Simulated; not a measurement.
# FeCoMnSb, PBE with spin-orbit coupling: a self-consistent calculation at fixed positions

Program: an electronic-structure code (development build), plane waves with its own PAW datasets. The cell is a known structure type with other elements put in, at an estimated volume. It was generated, and needn't be a real material.

## Input

Lengths are in Å, energies in eV and positions fractional. Keys for the starting density, mixing and convergence are left out.

```yaml
crystal:
  lattice:
    - [0.0, 3.10520906, 3.10520906]
    - [3.10520906, 0.0, 3.10520906]
    - [3.10520906, 3.10520906, 0.0]
  atoms:
    - { symbol: Fe, position: [0.0, 0.0, 0.0], spin: 3.78, spin_axis: [0.0, 0.0, 1.0] }
    - { symbol: Co, position: [0.25, 0.25, 0.25], spin: 2.84, spin_axis: [0.86603, 0.0, -0.5] }
    - { symbol: Mn, position: [0.5, 0.5, 0.5], spin: 4.26, spin_axis: [-0.86603, 0.0, -0.5] }
    - { symbol: Sb, position: [0.75, 0.75, 0.75] }
kpoints:
  mp_grid: { grid: [5, 5, 5], shift: [0.0, 0.0, 0.0] }
magnetization:
  noncollinear: true
  spin_orbit: true
scf:
  occupations: { method: fermi_dirac, width: 0.1339 }
hamiltonian:
  pseudopotentials: { kind: paw_fr }
  xc: pbe
basis:
  ecutwfc: 420
```

## Result

The moments were held by a constraint that the input above leaves out: spin_locking {"lock_directions": true}.

- Free energy: -19991.8058 eV per cell, -4997.9514 eV per atom (its zero depends on the PAW datasets)
- Energy extrapolated to zero smearing: -19991.6276 eV per cell
- Valence electrons: 63
- k-points at the start of the run: 75
- Spin: spinor wavefunctions
- Total spin moment of the cell: about (-2.6, 0.0, 0.7) μB

Electrons near each atom are the smooth valence density's integral over a sphere (radii in Å: Fe 1.40, Co 1.39, Mn 1.40, Sb 1.40). The spheres may overlap, only waves up to 11 Å⁻¹ are summed, and the values aren't ionic charges. The spin moments are the program's own, under a smooth weight round each atom that overlaps its neighbours', so an atom can show some of a neighbour's spin and they needn't add up to the total.

| Atom | Electrons | Spin moment (x, y, z), μB |
|---|---|---|
| Fe 1 | 15.54 | 0.00, 0.00, 2.14 |
| Co 2 | 16.53 | -0.02, 0.00, 0.00 |
| Mn 3 | 14.40 | -2.43, 0.00, -1.41 |
| Sb 4 | 13.32 | 0.01, 0.00, -0.02 |

Long-wave Fourier components of the smooth valence density, as its integral over the cell times exp(-iG·r), in electrons:

| h k l | d, Å | Re | Im |
|---|---|---|---|
| 0 0 1 | 3.586 | 1.06 | -3.58 |
| 0 1 0 | 3.586 | 1.06 | -3.58 |
| 1 0 0 | 3.586 | 1.06 | -3.58 |
| 1 1 1 | 3.586 | 1.06 | 3.58 |
| 0 1 1 | 3.105 | 0.32 | 0.00 |
| 1 0 1 | 3.105 | 0.32 | 0.00 |
| 1 1 0 | 3.105 | 0.32 | 0.00 |
| 0 1 -1 | 2.196 | 34.2 | 0.00 |
| 1 0 -1 | 2.196 | 34.2 | 0.00 |
| 1 1 2 | 2.196 | 34.2 | 0.00 |
| 1 2 1 | 2.196 | 34.2 | 0.00 |
| 1 -1 0 | 2.196 | 34.2 | 0.00 |
| 2 1 1 | 2.196 | 34.2 | 0.00 |
| 0 1 2 | 1.873 | 0.85 | 3.63 |
